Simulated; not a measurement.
# RbH2, r2SCAN: a self-consistent calculation at fixed positions

Program: an electronic-structure code (development build), plane waves with its own PAW datasets. The system is an isolated atom, molecule or cluster in a periodic box.

## Input

Lengths are in Å, energies in eV and positions fractional. Keys for the starting density, mixing and convergence are left out.

```yaml
crystal:
  lattice:
    - [14.923366, 0.0, 0.0]
    - [0.0, 14.923366, 0.0]
    - [0.0, 0.0, 14.923366]
  atoms:
    - { symbol: Rb, position: [0.5, 0.5, 0.5] }
    - { symbol: H, position: [0.5, 0.5, 0.664529967] }
    - { symbol: H, position: [0.5, 0.5, 0.335470033] }
kpoints:
  mp_grid: { grid: [1, 1, 1], shift: [0.0, 0.0, 0.0] }
magnetization:
  spin_polarized: true
scf:
  occupations: { method: fermi_dirac, width: 0.035 }
hamiltonian:
  pseudopotentials: { kind: paw }
  xc: r2scan
basis:
  ecutwfc: 500
```

## Result

- Free energy: -3306.9230 eV per cell, -1102.3077 eV per atom (its zero depends on the PAW datasets)
- Energy extrapolated to zero smearing: -3306.9230 eV per cell
- Valence electrons: 11
- k-points at the start of the run: 1
- Spin: collinear
- Total spin moment of the cell: about 1.0 μB

Electrons near each atom are the smooth valence density's integral over a sphere (radii in Å: Rb 1.40, H 0.66). The spheres may overlap, only waves up to 11 Å⁻¹ are summed, and the values aren't ionic charges. The spin moments are the program's own, from other spheres that don't overlap.

| Atom | Electrons | Spin moment, μB |
|---|---|---|
| Rb 1 | 7.46 | 0.03 |
| H 2 | 0.54 | 0.42 |
| H 3 | 0.54 | 0.42 |

Long-wave Fourier components of the smooth valence density, as its integral over the cell times exp(-iG·r), in electrons:

| h k l | d, Å | Re | Im |
|---|---|---|---|
| 0 0 1 | 14.923 | -9.36 | 0.00 |
| 0 1 0 | 14.923 | -10.7 | 0.00 |
| 1 0 0 | 14.923 | -10.7 | 0.00 |
| 0 1 1 | 10.552 | 9.10 | 0.00 |
| 0 1 -1 | 10.552 | 9.10 | 0.00 |
| 1 0 1 | 10.552 | 9.10 | 0.00 |
| 1 0 -1 | 10.552 | 9.10 | 0.00 |
| 1 1 0 | 10.552 | 10.4 | 0.00 |
| 1 -1 0 | 10.552 | 10.4 | 0.00 |
| 1 1 1 | 8.616 | -8.85 | 0.00 |
| 1 1 -1 | 8.616 | -8.85 | 0.00 |
| 1 -1 1 | 8.616 | -8.85 | 0.00 |
| 1 -1 -1 | 8.616 | -8.85 | 0.00 |
| 0 0 2 | 7.462 | 6.13 | 0.00 |

This state isn't known to be the ground state.
